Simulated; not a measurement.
# B4Se8, PBE: a self-consistent calculation at fixed positions

Program: an electronic-structure code (development build), plane waves with its own PAW datasets. The cell is a known structure type with other elements put in, then strained and with its atoms displaced. It was generated, and needn't be a real material.

## Input

Lengths are in Å, energies in eV and positions fractional. Keys for the starting density, mixing and convergence are left out.

```yaml
crystal:
  lattice:
    - [6.016027, 0.00443, 0.000281]
    - [0.00443, 6.008851, -0.001421]
    - [0.000281, -0.001421, 6.014334]
  atoms:
    - { symbol: B, position: [0.99108, 0.009591, 0.022487] }
    - { symbol: B, position: [0.487344, 0.988599, 0.491302] }
    - { symbol: B, position: [0.509922, 0.500952, 0.008009] }
    - { symbol: B, position: [0.004706, 0.510778, 0.511091] }
    - { symbol: Se, position: [0.374256, 0.361342, 0.375866] }
    - { symbol: Se, position: [0.145421, 0.633997, 0.886216] }
    - { symbol: Se, position: [0.87996, 0.118753, 0.612288] }
    - { symbol: Se, position: [0.621773, 0.885628, 0.111588] }
    - { symbol: Se, position: [0.615298, 0.62748, 0.629743] }
    - { symbol: Se, position: [0.862613, 0.35316, 0.128751] }
    - { symbol: Se, position: [0.126838, 0.89197, 0.39494] }
    - { symbol: Se, position: [0.373264, 0.11279, 0.87394] }
kpoints:
  mp_grid: { grid: [3, 3, 3], shift: [0.5, 0.5, 0.5] }
magnetization:
  spin_polarized: false
scf:
  occupations: { method: fermi_dirac }
  lower_state_search: "off"
hamiltonian:
  pseudopotentials: { kind: paw }
  xc: pbe
basis:
  ecutwfc: 420
```

## Result

- Free energy: -44366.0101 eV per cell, -3697.1675 eV per atom (its zero depends on the PAW datasets)
- Energy extrapolated to zero smearing: -44365.8873 eV per cell
- Valence electrons: 140
- k-points at the start of the run: 14
- Spin: not polarised

Electrons near each atom are the smooth valence density's integral over a sphere (radii in Å: B 1.15, Se 1.40). The spheres may overlap, only waves up to 11 Å⁻¹ are summed, and the values aren't ionic charges.

| Atom | Electrons |
|---|---|
| B 1 | 2.26 |
| B 2 | 2.28 |
| B 3 | 2.23 |
| B 4 | 2.15 |
| Se 5 | 14.87 |
| Se 6 | 14.83 |
| Se 7 | 14.90 |
| Se 8 | 14.92 |
| Se 9 | 14.86 |
| Se 10 | 14.89 |
| Se 11 | 14.97 |
| Se 12 | 14.88 |

Long-wave Fourier components of the smooth valence density, as its integral over the cell times exp(-iG·r), in electrons:

| h k l | d, Å | Re | Im |
|---|---|---|---|
| 1 0 0 | 6.016 | -2.60 | -1.86 |
| 0 0 1 | 6.014 | -0.50 | 0.45 |
| 0 1 0 | 6.009 | 5.84 | -1.85 |
| 1 1 0 | 4.255 | 4.54 | -2.13 |
| 1 0 1 | 4.254 | -0.73 | -0.32 |
| 1 0 -1 | 4.253 | -4.96 | 2.33 |
| 0 1 -1 | 4.252 | 4.76 | 1.72 |
| 0 1 1 | 4.250 | -6.13 | 0.95 |
| 1 -1 0 | 4.248 | 0.06 | 1.68 |
| 1 1 -1 | 3.474 | -26.5 | 1.09 |
| 1 1 1 | 3.473 | -24.4 | 1.35 |
| 1 -1 1 | 3.471 | -30.2 | 3.09 |
| 1 -1 -1 | 3.469 | -29.8 | 1.57 |
| 2 0 0 | 3.008 | 2.36 | 0.39 |

This state isn't known to be the ground state.
